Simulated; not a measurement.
# Ni2Te2, PBE +U: a self-consistent calculation at fixed positions

Program: an electronic-structure code (development build), plane waves with its own PAW datasets. The cell is a known structure type with other elements put in, at an estimated volume. It was generated, and needn't be a real material.

## Input

Lengths are in Å, energies in eV and positions fractional. Keys for the starting density, mixing and convergence are left out.

```yaml
crystal:
  lattice:
    - [5.58166375, 2.79083188, 2.79083188]
    - [2.79083188, 5.58166375, 2.79083188]
    - [2.79083188, 2.79083188, 5.58166375]
  atoms:
    - { symbol: Ni, position: [0.0, 0.0, 0.0], spin: 2.0 }
    - { symbol: Ni, position: [0.5, 0.5, 0.5], spin: 2.0 }
    - { symbol: Te, position: [0.25, 0.25, 0.25] }
    - { symbol: Te, position: [0.75, 0.75, 0.75] }
kpoints:
  mp_grid: { grid: [5, 5, 5], shift: [0.5, 0.5, 0.5] }
magnetization:
  spin_polarized: true
scf:
  occupations: { method: fermi_dirac }
hamiltonian:
  pseudopotentials: { kind: paw }
  xc: pbe
  hubbard:
    projectors: all-electron-ortho-atomic
    sites: [{ species: Ni, l: d, u_eff: 5.75 }]
basis:
  ecutwfc: 420
```

## Result

- Free energy: -25635.5507 eV per cell, -6408.8877 eV per atom (its zero depends on the PAW datasets)
- Energy extrapolated to zero smearing: -25635.5176 eV per cell
- Valence electrons: 68
- k-points at the start of the run: 63 (the crystal's symmetry wasn't imposed)
- Spin: collinear
- Total spin moment of the cell: about 1.5 μB

Electrons near each atom are the smooth valence density's integral over a sphere (radii in Å: Ni 1.38, Te 1.40). The spheres may overlap, only waves up to 11 Å⁻¹ are summed, and the values aren't ionic charges. The spin moments are the program's own, from other spheres that don't overlap.

| Atom | Electrons | Spin moment, μB |
|---|---|---|
| Ni 1 | 17.24 | 0.91 |
| Ni 2 | 17.24 | 0.91 |
| Te 3 | 14.05 | -0.11 |
| Te 4 | 14.05 | -0.11 |

Long-wave Fourier components of the smooth valence density, as the integral over the cell of the density times exp(-iG·r), in electrons:

| h k l | d, Å | Re | Im |
|---|---|---|---|
| 2 2 2 | 3.223 | 8.20 | 0.00 |
| 0 1 1 | 3.223 | 8.23 | 0.00 |
| 1 0 1 | 3.223 | 8.23 | 0.00 |
| 1 1 0 | 3.223 | 8.23 | 0.00 |
| 2 1 1 | 2.791 | 43.8 | 0.00 |
| 1 1 2 | 2.791 | 43.6 | 0.00 |
| 1 2 1 | 2.791 | 43.6 | 0.00 |
| 3 2 3 | 1.973 | 32.7 | 0.00 |
| 2 3 3 | 1.973 | 32.5 | 0.00 |
| 3 3 2 | 1.973 | 32.7 | 0.00 |
| 0 1 -1 | 1.973 | 32.5 | 0.00 |
| 1 0 -1 | 1.973 | 32.7 | 0.00 |
| 1 -1 0 | 1.973 | 32.7 | 0.00 |
| 4 3 3 | 1.683 | 8.94 | 0.00 |

This state isn't known to be the ground state.
